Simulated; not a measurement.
# O3PbTi, r2SCAN0: a self-consistent calculation at fixed positions

Program: an electronic-structure code (development build), plane waves with its own PAW datasets. The cell matches entry 1521255 of the Crystallography Open Database, at 1.000 times its volume per atom.

## Input

Lengths are in Å, energies in eV and positions fractional. Keys for the starting density, mixing and convergence are left out.

```yaml
crystal:
  lattice:
    - [3.9039, 0.0, 0.0]
    - [0.0, 3.9039, 0.0]
    - [0.0, 0.0, 4.1348]
  atoms:
    - { symbol: O, position: [0.5, 0.0, 0.613] }
    - { symbol: O, position: [0.0, 0.5, 0.613] }
    - { symbol: O, position: [0.5, 0.5, 0.1339] }
    - { symbol: Pb, position: [0.0, 0.0, 0.0] }
    - { symbol: Ti, position: [0.5, 0.5, 0.5281], spin: 1.0 }
kpoints:
  mp_grid: { grid: [3, 3, 3], shift: [0, 0, 0] }
magnetization:
  spin_polarized: true
scf:
  occupations: { method: fermi_dirac }
hamiltonian:
  pseudopotentials: { kind: paw }
  xc: r2scan0
basis:
  ecutwfc: 500
```

## Result

The hybrid ran on the mesh above. Its free energy and density were then corrected to a 5×5×4 mesh, by adding the change that an r2SCAN run showed between the two meshes.

- Free energy: -16130.3748 eV per cell, -3226.0750 eV per atom (its zero depends on the PAW datasets)
- Valence electrons: 44
- k-points at the start of the run: 6
- Spin: collinear, with every site's spin moment under 0.01 μB

Electrons near each atom are the smooth valence density's integral over a sphere (radii in Å: O 0.95, Pb 1.40, Ti 1.40). The spheres may overlap, only waves up to 11 Å⁻¹ are summed, and the values aren't ionic charges.

| Atom | Electrons |
|---|---|
| O 1 | 5.78 |
| O 2 | 5.78 |
| O 3 | 5.87 |
| Pb 4 | 11.79 |
| Ti 5 | 12.42 |

Long-wave Fourier components of the smooth valence density, as its integral over the cell times exp(-iG·r), in electrons:

| h k l | d, Å | Re | Im |
|---|---|---|---|
| 0 0 1 | 4.135 | -3.49 | 4.41 |
| 0 1 0 | 3.904 | -4.30 | 0.00 |
| 1 0 0 | 3.904 | -4.30 | 0.00 |
| 0 1 1 | 2.839 | 10.8 | 2.05 |
| 0 1 -1 | 2.839 | 10.8 | -2.05 |
| 1 0 1 | 2.839 | 10.8 | 2.05 |
| 1 0 -1 | 2.839 | 10.8 | -2.05 |
| 1 1 0 | 2.760 | 9.15 | 0.00 |
| 1 -1 0 | 2.760 | 9.15 | 0.00 |
| 1 1 1 | 2.296 | 7.83 | -6.55 |
| 1 1 -1 | 2.296 | 7.83 | 6.55 |
| 1 -1 1 | 2.296 | 7.83 | -6.55 |
| 1 -1 -1 | 2.296 | 7.83 | 6.55 |
| 0 0 2 | 2.067 | 9.73 | -11.3 |

This state isn't known to be the ground state. A hybrid can settle in a wrong state on a partly filled d or f shell, so these values are doubtful.
